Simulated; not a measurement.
# ScS, PBE: a self-consistent calculation at fixed positions

Program: an electronic-structure code (development build), plane waves with its own PAW datasets. The cell is strained, with displaced atoms. It was generated, and needn't be a real material.

## Input

Lengths are in Å, energies in eV and positions fractional. Keys for the starting density, mixing and convergence are left out.

```yaml
crystal:
  lattice:
    - [-0.022333, 2.604196, 2.574428]
    - [2.597705, -0.004559, 2.556654]
    - [2.586901, 2.575617, 0.006246]
  atoms:
    - { symbol: Sc, position: [0.489496, 0.514004, 0.464737] }
    - { symbol: S, position: [0.032109, 0.010086, 0.959888] }
kpoints:
  mp_grid: { grid: [6, 6, 6], shift: [0.0, 0.5, 0.5] }
magnetization:
  spin_polarized: false
scf:
  occupations: { method: fermi_dirac }
  lower_state_search: "off"
hamiltonian:
  pseudopotentials: { kind: paw }
  xc: pbe
basis:
  ecutwfc: 420
```

## Result

- Free energy: -3041.5673 eV per cell, -1520.7836 eV per atom (its zero depends on the PAW datasets)
- Energy extrapolated to zero smearing: -3041.5467 eV per cell
- Valence electrons: 17
- k-points at the start of the run: 108
- Spin: not polarised

Electrons near each atom are the smooth valence density's integral over a sphere (radii in Å: Sc 1.40, S 1.32). The spheres may overlap, only waves up to 11 Å⁻¹ are summed, and the values aren't ionic charges.

| Atom | Electrons |
|---|---|
| Sc 1 | 9.75 |
| S 2 | 5.58 |

Long-wave Fourier components of the smooth valence density, as its integral over the cell times exp(-iG·r), in electrons:

| h k l | d, Å | Re | Im |
|---|---|---|---|
| 1 0 0 | 3.012 | -3.73 | -0.99 |
| 0 1 0 | 2.985 | -3.66 | 0.39 |
| 1 1 1 | 2.978 | -3.55 | -1.31 |
| 0 0 1 | 2.968 | -3.60 | -0.72 |
| 0 1 1 | 2.603 | 7.48 | 1.11 |
| 1 0 1 | 2.592 | 7.28 | 1.68 |
| 1 1 0 | 2.562 | 7.31 | -0.62 |
| 1 -1 0 | 1.849 | 4.11 | 0.47 |
| 2 1 1 | 1.831 | 3.92 | 0.81 |
| 1 0 -1 | 1.830 | 3.96 | -0.78 |
| 1 1 2 | 1.825 | 3.72 | 1.56 |
| 1 2 1 | 1.822 | 4.00 | 0.35 |
| 0 1 -1 | 1.814 | 3.78 | -1.21 |
| 1 -1 -1 | 1.576 | -2.66 | 0.15 |

This state isn't known to be the ground state.
